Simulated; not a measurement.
# Fe2Ti2O6, PBE +U: a self-consistent calculation at fixed positions

Program: an electronic-structure code (development build), plane waves with its own PAW datasets. The cell matches entry 9010912 of the Crystallography Open Database, at 0.992 times its volume per atom.

## Input

Lengths are in Å, energies in eV and positions fractional. Keys for the starting density, mixing and convergence are left out.

```yaml
crystal:
  lattice:
    - [2.53741572, 1.46497969, 4.68475134]
    - [-2.53741572, 1.46497969, 4.68475134]
    - [0.0, -2.92995938, 4.68475134]
  atoms:
    - { symbol: Fe, position: [0.35543, 0.35543, 0.35543] }
    - { symbol: Fe, position: [0.64457, 0.64457, 0.64457] }
    - { symbol: Ti, position: [0.14643, 0.14643, 0.14643] }
    - { symbol: Ti, position: [0.85357, 0.85357, 0.85357] }
    - { symbol: O, position: [0.56215, 0.95132, 0.22147] }
    - { symbol: O, position: [0.22147, 0.56215, 0.95132] }
    - { symbol: O, position: [0.95132, 0.22147, 0.56215] }
    - { symbol: O, position: [0.43785, 0.04868, 0.77853] }
    - { symbol: O, position: [0.77853, 0.43785, 0.04868] }
    - { symbol: O, position: [0.04868, 0.77853, 0.43785] }
kpoints:
  mp_grid: { grid: [4, 4, 4], shift: [0.5, 0.5, 0.5] }
magnetization:
  spin_polarized: true
scf:
  occupations: { method: fermi_dirac }
hamiltonian:
  pseudopotentials: { kind: paw }
  xc: pbe
  hubbard:
    projectors: all-electron-ortho-atomic
    sites:
      - { species: Fe, l: d, u: 6.54, j: 0.73 }
      - { species: Ti, l: d, u: 5.22, j: 0.74 }
total_charge: 1
basis:
  ecutwfc: 420
```

## Result

- Free energy: -17372.7232 eV per cell, -1737.2723 eV per atom (its zero depends on the PAW datasets)
- Energy extrapolated to zero smearing: -17372.7231 eV per cell
- Valence electrons: 91
- k-points at the start of the run: 32 (the crystal's symmetry wasn't imposed)
- Spin: collinear
- Total spin moment of the cell: about 1.0 μB

Electrons near each atom are the smooth valence density's integral over a sphere (radii in Å: Fe 1.40, Ti 1.40, O 0.95). The spheres may overlap, only waves up to 11 Å⁻¹ are summed, and the values aren't ionic charges. The spin moments are the program's own, from other spheres that don't overlap.

| Atom | Electrons | Spin moment, μB |
|---|---|---|
| Fe 1 | 15.35 | -3.42 |
| Fe 2 | 15.06 | 4.05 |
| Ti 3 | 11.90 | 0.01 |
| Ti 4 | 11.91 | -0.01 |
| O 5 | 5.76 | 0.06 |
| O 6 | 5.76 | 0.07 |
| O 7 | 5.76 | 0.07 |
| O 8 | 5.76 | 0.06 |
| O 9 | 5.76 | 0.06 |
| O 10 | 5.76 | 0.06 |

Long-wave Fourier components of the smooth valence density, as its integral over the cell times exp(-iG·r), in electrons:

| h k l | d, Å | Re | Im |
|---|---|---|---|
| 1 1 1 | 4.685 | 4.35 | -0.13 |
| 0 0 1 | 4.195 | -3.14 | -0.18 |
| 1 0 0 | 4.195 | -3.13 | -0.15 |
| 0 1 0 | 4.195 | -3.12 | -0.15 |
| 1 1 0 | 3.726 | -13.6 | 0.21 |
| 1 0 1 | 3.726 | -13.6 | 0.22 |
| 0 1 1 | 3.726 | -13.6 | 0.27 |
| 1 1 2 | 2.744 | -27.7 | -0.17 |
| 2 1 1 | 2.744 | -27.6 | -0.09 |
| 1 2 1 | 2.744 | -27.6 | -0.12 |
| 0 1 -1 | 2.537 | 21.1 | 0.03 |
| 1 0 -1 | 2.537 | 21.1 | -0.03 |
| 1 -1 0 | 2.537 | 21.0 | 0.03 |
| 2 2 1 | 2.368 | 0.87 | 0.15 |

This state isn't known to be the ground state.
